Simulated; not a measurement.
# V2Pb2O6, r2SCAN +U: a self-consistent calculation at fixed positions

Program: an electronic-structure code (development build), plane waves with its own PAW datasets. The cell matches entry 4000425 of the Crystallography Open Database, at 0.967 times its volume per atom.

## Input

Lengths are in Å, energies in eV and positions fractional. Keys for the starting density, mixing and convergence are left out.

```yaml
crystal:
  lattice:
    - [7.5142925, 0.0, 0.0]
    - [0.0, 3.75714625, 0.0]
    - [0.0, 0.0, 4.61757086]
  atoms:
    - { symbol: V, position: [0.0, 0.0, 0.0], spin: 2.0 }
    - { symbol: V, position: [0.5, 0.0, 0.0], spin: -2.0 }
    - { symbol: Pb, position: [0.25, 0.5, 0.5708] }
    - { symbol: Pb, position: [0.75, 0.5, 0.5708] }
    - { symbol: O, position: [0.25, 0.0, 0.8806] }
    - { symbol: O, position: [0.75, 0.0, 0.8806] }
    - { symbol: O, position: [0.0, 0.5, 0.8806] }
    - { symbol: O, position: [0.5, 0.5, 0.8806] }
    - { symbol: O, position: [0.0, 0.0, 0.358] }
    - { symbol: O, position: [0.5, 0.0, 0.358] }
kpoints:
  mp_grid: { grid: [3, 5, 4], shift: [0.5, 0.0, 0.0] }
magnetization:
  spin_polarized: true
scf:
  occupations: { method: fermi_dirac, width: 0.0691 }
hamiltonian:
  pseudopotentials: { kind: paw }
  xc: r2scan
  hubbard: { projectors: atomic, sites: [{ species: V, l: d, u_eff: 6.02 }] }
basis:
  ecutwfc: 500
```

## Result

- Free energy: -33080.6237 eV per cell, -3308.0624 eV per atom (its zero depends on the PAW datasets)
- Energy extrapolated to zero smearing: -33080.6237 eV per cell
- Valence electrons: 90
- k-points at the start of the run: 18
- Spin: collinear
- Total spin moment of the cell: about 0.0 μB

Electrons near each atom are the smooth valence density's integral over a sphere (radii in Å: V 1.40, Pb 1.40, O 0.95). The spheres may overlap, only waves up to 11 Å⁻¹ are summed, and the values aren't ionic charges. The spin moments are the program's own, from other spheres that don't overlap.

| Atom | Electrons | Spin moment, μB |
|---|---|---|
| V 1 | 13.54 | 0.83 |
| V 2 | 13.54 | -0.83 |
| Pb 3 | 11.96 | 0.00 |
| Pb 4 | 11.96 | 0.00 |
| O 5 | 5.79 | 0.00 |
| O 6 | 5.79 | 0.00 |
| O 7 | 5.79 | -0.03 |
| O 8 | 5.79 | 0.03 |
| O 9 | 5.75 | -0.15 |
| O 10 | 5.75 | 0.15 |

Long-wave Fourier components of the smooth valence density, as its integral over the cell times exp(-iG·r), in electrons:

| h k l | d, Å | Re | Im |
|---|---|---|---|
| 0 0 1 | 4.618 | 11.0 | 15.0 |
| 0 1 0 | 3.757 | 10.4 | 0.00 |
| 2 0 0 | 3.757 | 10.4 | 0.00 |
| 0 1 1 | 2.914 | 23.7 | -13.1 |
| 0 1 -1 | 2.914 | 23.7 | 13.1 |
| 2 0 1 | 2.914 | 23.7 | -13.1 |
| 2 0 -1 | 2.914 | 23.7 | 13.1 |
| 2 1 0 | 2.657 | 19.5 | 0.00 |
| 2 -1 0 | 2.657 | 19.5 | 0.00 |
| 0 0 2 | 2.309 | 19.8 | 13.4 |
| 2 1 1 | 2.303 | -11.8 | -11.1 |
| 2 1 -1 | 2.303 | -11.8 | 11.1 |
| 2 -1 1 | 2.303 | -11.8 | -11.1 |
| 2 -1 -1 | 2.303 | -11.8 | 11.1 |

This state isn't known to be the ground state.
